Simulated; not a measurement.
# CoPt2Cr, PBE: a self-consistent calculation at fixed positions

Program: an electronic-structure code (development build), plane waves with its own PAW datasets. The cell is a known structure type with other elements put in, at an estimated volume, with no exact symmetry. It was generated, and needn't be a real material.

## Input

Lengths are in Å, energies in eV and positions fractional. Keys for the starting density, mixing and convergence are left out.

```yaml
crystal:
  lattice:
    - [3.835466, 0.028488, -0.019351]
    - [0.028488, 3.740504, 0.018623]
    - [-0.018981, 0.018267, 3.812527]
  atoms:
    - { symbol: Co, position: [0.504388, 0.588039, 0.019586], spin: 1.68, spin_axis: [0.0, 0.0, 1.0] }
    - { symbol: Pt, position: [0.048115, 0.444994, 0.42113] }
    - { symbol: Pt, position: [0.487803, 0.957737, 0.534227] }
    - { symbol: Cr, position: [0.980395, 0.026713, 0.047215], spin: 1.68, spin_axis: [0.55632, 0.0, 0.83097] }
kpoints:
  mp_grid: { grid: [5, 5, 5], shift: [0.0, 0.0, 0.5] }
magnetization:
  noncollinear: true
  spin_orbit: false
scf:
  occupations: { method: fermi_dirac, width: 0.0644 }
hamiltonian:
  pseudopotentials: { kind: paw }
  xc: pbe
basis:
  ecutwfc: 420
```

## Result

The moments were held by a constraint that the input above leaves out: spin_locking {"lock_directions": true}.

- Free energy: -33548.3170 eV per cell, -8387.0793 eV per atom (its zero depends on the PAW datasets)
- Energy extrapolated to zero smearing: -33548.2772 eV per cell
- Valence electrons: 67
- k-points at the start of the run: 63
- Spin: spinor wavefunctions
- Total spin moment of the cell: about (1.0, 0.0, 2.7) μB

Electrons near each atom are the smooth valence density's integral over a sphere (radii in Å: Co 1.39, Pt 1.40, Cr 1.40). The spheres may overlap, only waves up to 11 Å⁻¹ are summed, and the values aren't ionic charges. The spin moments are the program's own, under a smooth weight round each atom that overlaps its neighbours', so an atom can show some of a neighbour's spin and they needn't add up to the total.

| Atom | Electrons | Spin moment (x, y, z), μB |
|---|---|---|
| Co 1 | 17.14 | 0.01, 0.00, 1.08 |
| Pt 2 | 17.46 | 0.02, 0.00, 0.09 |
| Pt 3 | 17.33 | 0.01, 0.00, 0.14 |
| Cr 4 | 13.95 | 0.85, 0.00, 1.27 |

Long-wave Fourier components of the smooth valence density, as its integral over the cell times exp(-iG·r), in electrons:

| h k l | d, Å | Re | Im |
|---|---|---|---|
| 1 0 0 | 3.835 | -3.89 | -3.16 |
| 0 0 1 | 3.812 | 0.02 | -8.29 |
| 0 1 0 | 3.740 | -0.98 | 4.55 |
| 1 0 -1 | 2.717 | -1.33 | 12.3 |
| 1 1 0 | 2.698 | -0.28 | -10.6 |
| 1 0 1 | 2.690 | -3.08 | -2.97 |
| 0 1 1 | 2.683 | -4.73 | 10.3 |
| 1 -1 0 | 2.658 | 1.39 | 16.0 |
| 0 1 -1 | 2.657 | -1.22 | 0.20 |
| 1 1 -1 | 2.202 | 29.2 | -2.07 |
| 1 1 1 | 2.202 | 28.4 | -4.35 |
| 1 -1 -1 | 2.195 | 24.6 | 3.73 |
| 1 -1 1 | 2.166 | 30.3 | 0.01 |
| 2 0 0 | 1.917 | 25.9 | -1.41 |
